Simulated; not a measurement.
# La2Cu2Ir2, r2SCAN with spin-orbit coupling: a self-consistent calculation at fixed positions

Program: an electronic-structure code (development build), plane waves with its own PAW datasets. The cell is a known structure type with other elements put in, at an estimated volume. It was generated, and needn't be a real material.

## Input

Lengths are in Å, energies in eV and positions fractional. Keys for the starting density, mixing and convergence are left out.

```yaml
crystal:
  lattice:
    - [4.212589, 0.0, 0.0]
    - [-2.106295, 3.648211, 0.0]
    - [0.0, 0.0, 8.053799]
  atoms:
    - { symbol: La, position: [0.0, 0.0, 0.0] }
    - { symbol: La, position: [0.0, 0.0, 0.5] }
    - { symbol: Cu, position: [0.3333, 0.6667, 0.25] }
    - { symbol: Cu, position: [0.6666, 0.3333, 0.75] }
    - { symbol: Ir, position: [0.3333, 0.6667, 0.75] }
    - { symbol: Ir, position: [0.6666, 0.3333, 0.25] }
kpoints:
  mp_grid: { grid: [5, 5, 3], shift: [0.0, 0.0, 0.5] }
magnetization:
  noncollinear: true
  spin_orbit: true
scf:
  occupations: { method: fermi_dirac, width: 0.1059 }
hamiltonian:
  pseudopotentials: { kind: paw_fr }
  xc: r2scan
basis:
  ecutwfc: 500
```

## Result

- Free energy: -49610.9929 eV per cell, -8268.4988 eV per atom (its zero depends on the PAW datasets)
- Energy extrapolated to zero smearing: -49610.9267 eV per cell
- Valence electrons: 94
- k-points at the start of the run: 18
- Spin: spinor wavefunctions, with every site's spin moment under 0.01 μB

Electrons near each atom are the smooth valence density's integral over a sphere (radii in Å: La 1.40, Cu 1.40, Ir 1.40). The spheres may overlap, only waves up to 11 Å⁻¹ are summed, and the values aren't ionic charges.

| Atom | Electrons |
|---|---|
| La 1 | 8.25 |
| La 2 | 8.25 |
| Cu 3 | 18.90 |
| Cu 4 | 18.90 |
| Ir 5 | 16.13 |
| Ir 6 | 16.13 |

Long-wave Fourier components of the smooth valence density, as its integral over the cell times exp(-iG·r), in electrons:

| h k l | d, Å | Re | Im |
|---|---|---|---|
| 0 0 2 | 4.027 | -45.8 | 0.00 |
| 0 1 0 | 3.648 | -16.9 | 0.00 |
| 1 0 0 | 3.648 | -16.9 | -0.01 |
| 1 -1 0 | 3.648 | -16.9 | -0.01 |
| 0 1 1 | 3.323 | 7.32 | 0.00 |
| 0 1 -1 | 3.323 | -7.32 | 0.00 |
| 1 0 1 | 3.323 | -7.31 | 0.00 |
| 1 0 -1 | 3.323 | 7.31 | 0.00 |
| 1 -1 1 | 3.323 | 7.31 | 0.00 |
| 1 -1 -1 | 3.323 | -7.31 | 0.00 |
| 0 1 2 | 2.704 | 29.3 | 0.00 |
| 0 1 -2 | 2.704 | 29.3 | 0.00 |
| 1 0 2 | 2.704 | 29.3 | 0.01 |
| 1 0 -2 | 2.704 | 29.3 | 0.01 |

This state isn't known to be the ground state.
